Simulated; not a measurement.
# Rh3W, PBE: a self-consistent calculation at fixed positions

Program: an electronic-structure code (development build), plane waves with its own PAW datasets. The cell is a known structure type with other elements put in, then strained and with its atoms displaced. It was generated, and needn't be a real material.

## Input

Lengths are in Å, energies in eV and positions fractional. Keys for the starting density, mixing and convergence are left out.

```yaml
crystal:
  lattice:
    - [3.931166, 0.009139, 0.003241]
    - [0.009139, 3.917309, 0.014615]
    - [0.003241, 0.014615, 3.960755]
  atoms:
    - { symbol: Rh, position: [0.995912, 0.499991, 0.498629] }
    - { symbol: Rh, position: [0.501082, 0.994165, 0.498301] }
    - { symbol: Rh, position: [0.507535, 0.492733, 0.012765] }
    - { symbol: W, position: [0.987727, 0.005578, 0.003857] }
kpoints:
  mp_grid: { grid: [5, 5, 5], shift: [0.5, 0.0, 0.0] }
magnetization:
  spin_polarized: false
scf:
  occupations: { method: fermi_dirac }
  lower_state_search: "off"
hamiltonian:
  pseudopotentials: { kind: paw }
  xc: pbe
basis:
  ecutwfc: 420
```

## Result

- Free energy: -29594.2673 eV per cell, -7398.5668 eV per atom (its zero depends on the PAW datasets)
- Energy extrapolated to zero smearing: -29594.2123 eV per cell
- Valence electrons: 65
- k-points at the start of the run: 63
- Spin: not polarised

Electrons near each atom are the smooth valence density's integral over a sphere (radii in Å: Rh 1.40, W 1.40). The spheres may overlap, only waves up to 11 Å⁻¹ are summed, and the values aren't ionic charges.

| Atom | Electrons |
|---|---|
| Rh 1 | 16.35 |
| Rh 2 | 16.35 |
| Rh 3 | 16.36 |
| W 4 | 12.26 |

Long-wave Fourier components of the smooth valence density, as the integral over the cell of the density times exp(-iG·r), in electrons:

| h k l | d, Å | Re | Im |
|---|---|---|---|
| 0 0 1 | 3.961 | -3.57 | -1.51 |
| 1 0 0 | 3.931 | -3.54 | 1.76 |
| 0 1 0 | 3.917 | -3.53 | -0.45 |
| 0 1 1 | 2.796 | -3.38 | -0.45 |
| 1 0 1 | 2.792 | -3.31 | 1.33 |
| 1 0 -1 | 2.788 | -3.41 | 0.02 |
| 1 1 0 | 2.781 | -3.38 | -0.29 |
| 0 1 -1 | 2.775 | -3.30 | -1.67 |
| 1 -1 0 | 2.768 | -3.45 | 0.00 |
| 1 1 1 | 2.283 | 28.8 | 0.03 |
| 1 -1 -1 | 2.273 | 28.6 | 0.27 |
| 1 1 -1 | 2.269 | 28.6 | 1.23 |
| 1 -1 1 | 2.265 | 28.4 | -0.92 |
| 0 0 2 | 1.980 | 23.3 | -0.97 |

This state isn't known to be the ground state.
